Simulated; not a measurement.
# Lu2Si2Au2, PBE: a self-consistent calculation at fixed positions

Program: an electronic-structure code (development build), plane waves with its own PAW datasets. The cell is disordered. It was generated, and needn't be a real material.

## Input

Lengths are in Å, energies in eV and positions fractional. Keys for the starting density, mixing and convergence are left out.

```yaml
crystal:
  lattice:
    - [4.676738, 0.503899, -0.422305]
    - [-0.218834, 5.007117, -0.84294]
    - [-0.277095, 0.581775, 4.824186]
  atoms:
    - { symbol: Lu, position: [0.619275, 0.935028, 0.263752] }
    - { symbol: Lu, position: [0.117512, 0.386713, 0.237984] }
    - { symbol: Si, position: [0.37119, 0.799495, 0.699356] }
    - { symbol: Si, position: [0.098926, 0.880166, 0.041846] }
    - { symbol: Au, position: [0.741717, 0.166289, 0.790464] }
    - { symbol: Au, position: [0.858868, 0.616288, 0.6975] }
kpoints:
  mp_grid: { grid: [4, 4, 4], shift: [0.5, 0.0, 0.0] }
magnetization:
  spin_polarized: false
scf:
  occupations: { method: fermi_dirac }
  lower_state_search: "off"
hamiltonian:
  pseudopotentials: { kind: paw }
  xc: pbe
basis:
  ecutwfc: 420
```

## Result

- Free energy: -57034.6080 eV per cell, -9505.7680 eV per atom (its zero depends on the PAW datasets)
- Energy extrapolated to zero smearing: -57034.5520 eV per cell
- Valence electrons: 96
- k-points at the start of the run: 32
- Spin: not polarised

Electrons near each atom are the smooth valence density's integral over a sphere (radii in Å: Lu 1.40, Si 1.40, Au 1.40). The spheres may overlap, only waves up to 11 Å⁻¹ are summed, and the values aren't ionic charges.

| Atom | Electrons |
|---|---|
| Lu 1 | 23.25 |
| Lu 2 | 22.97 |
| Si 3 | 3.61 |
| Si 4 | 4.19 |
| Au 5 | 18.21 |
| Au 6 | 18.32 |

Long-wave Fourier components of the smooth valence density, as the integral over the cell of the density times exp(-iG·r), in electrons:

| h k l | d, Å | Re | Im |
|---|---|---|---|
| 0 1 0 | 5.064 | 2.38 | -4.32 |
| 0 0 1 | 4.821 | 0.32 | -10.6 |
| 1 0 0 | 4.669 | 9.38 | 24.3 |
| 1 0 -1 | 3.595 | 22.8 | -8.35 |
| 1 1 0 | 3.563 | -36.1 | 10.7 |
| 0 1 -1 | 3.553 | 6.44 | -0.94 |
| 0 1 1 | 3.433 | 0.30 | -12.4 |
| 1 -1 0 | 3.316 | -21.2 | 26.9 |
| 1 0 1 | 3.156 | -19.2 | 3.00 |
| 1 1 -1 | 3.050 | 4.71 | -30.1 |
| 1 -1 -1 | 2.825 | -38.2 | 4.91 |
| 1 1 1 | 2.711 | 8.78 | 31.8 |
| 1 -1 1 | 2.647 | 33.1 | 2.91 |
| 0 2 0 | 2.532 | 8.63 | 8.98 |

This state isn't known to be the ground state.
